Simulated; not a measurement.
# O6B2Tl6, a composed functional: a self-consistent calculation at fixed positions

Program: an electronic-structure code (development build), plane waves with its own PAW datasets. The cell is strained, with displaced atoms. It was generated, and needn't be a real material.

## Input

Lengths are in Å, energies in eV and positions fractional. Keys for the starting density, mixing and convergence are left out.

```yaml
crystal:
  lattice:
    - [9.455484, 0.001785, -0.121015]
    - [-4.726196, 8.284682, -0.060717]
    - [-0.049254, -0.056972, 3.817544]
  atoms:
    - { symbol: O, position: [0.570696, 0.164412, 0.24497] }
    - { symbol: O, position: [0.40574, 0.569929, 0.749918] }
    - { symbol: O, position: [0.839373, 0.410503, 0.27162] }
    - { symbol: O, position: [0.435347, 0.836522, 0.766212] }
    - { symbol: O, position: [0.594101, 0.439092, 0.256277] }
    - { symbol: O, position: [0.158181, 0.595826, 0.761017] }
    - { symbol: B, position: [0.669317, 0.33716, 0.243169] }
    - { symbol: B, position: [0.329387, 0.667676, 0.746972] }
    - { symbol: Tl, position: [0.293474, 0.354659, 0.249855] }
    - { symbol: Tl, position: [0.946512, 0.298806, 0.755845] }
    - { symbol: Tl, position: [0.651487, 0.943637, 0.276951] }
    - { symbol: Tl, position: [0.702421, 0.642818, 0.747432] }
    - { symbol: Tl, position: [0.055263, 0.702899, 0.238501] }
    - { symbol: Tl, position: [0.356767, 0.071593, 0.757045] }
kpoints:
  mp_grid: { grid: [3, 2, 5], shift: [0.0, 0.5, 0.0] }
magnetization:
  spin_polarized: false
scf:
  occupations: { method: fermi_dirac }
  lower_state_search: "off"
hamiltonian:
  pseudopotentials: { kind: paw }
  xc: { exchange: r2scan, correlation: pbesol }
basis:
  ecutwfc: 500
```

## Result

- Free energy: -72575.9281 eV per cell, -5183.9949 eV per atom (its zero depends on the PAW datasets)
- Energy extrapolated to zero smearing: -72575.9280 eV per cell
- Valence electrons: 120
- k-points at the start of the run: 15
- Spin: not polarised

Electrons near each atom are the smooth valence density's integral over a sphere (radii in Å: O 0.95, B 1.15, Tl 1.40). The spheres may overlap, only waves up to 11 Å⁻¹ are summed, and the values aren't ionic charges.

| Atom | Electrons |
|---|---|
| O 1 | 5.78 |
| O 2 | 5.79 |
| O 3 | 5.82 |
| O 4 | 5.80 |
| O 5 | 5.77 |
| O 6 | 5.81 |
| B 7 | 4.65 |
| B 8 | 4.78 |
| Tl 9 | 11.14 |
| Tl 10 | 11.14 |
| Tl 11 | 11.13 |
| Tl 12 | 11.15 |
| Tl 13 | 11.15 |
| Tl 14 | 11.13 |

Long-wave Fourier components of the smooth valence density, as the integral over the cell of the density times exp(-iG·r), in electrons:

| h k l | d, Å | Re | Im |
|---|---|---|---|
| 0 1 0 | 8.283 | -16.9 | -0.55 |
| 1 -1 0 | 8.211 | -14.5 | -0.01 |
| 1 0 0 | 8.210 | -15.1 | 0.39 |
| 1 -2 0 | 4.768 | -11.7 | 0.75 |
| 1 1 0 | 4.768 | -14.0 | 0.68 |
| 2 -1 0 | 4.727 | -13.5 | -0.18 |
| 0 2 0 | 4.141 | -2.24 | -1.60 |
| 2 -2 0 | 4.106 | -3.39 | -0.61 |
| 2 0 0 | 4.105 | -1.68 | -0.59 |
| 0 0 1 | 3.815 | -0.08 | 0.16 |
| 1 0 -1 | 3.510 | -11.7 | -2.11 |
| 0 1 -1 | 3.505 | 11.2 | 0.56 |
| 1 -1 -1 | 3.470 | 11.3 | -1.08 |
| 1 -1 1 | 3.450 | -12.6 | -1.04 |

This state isn't known to be the ground state.
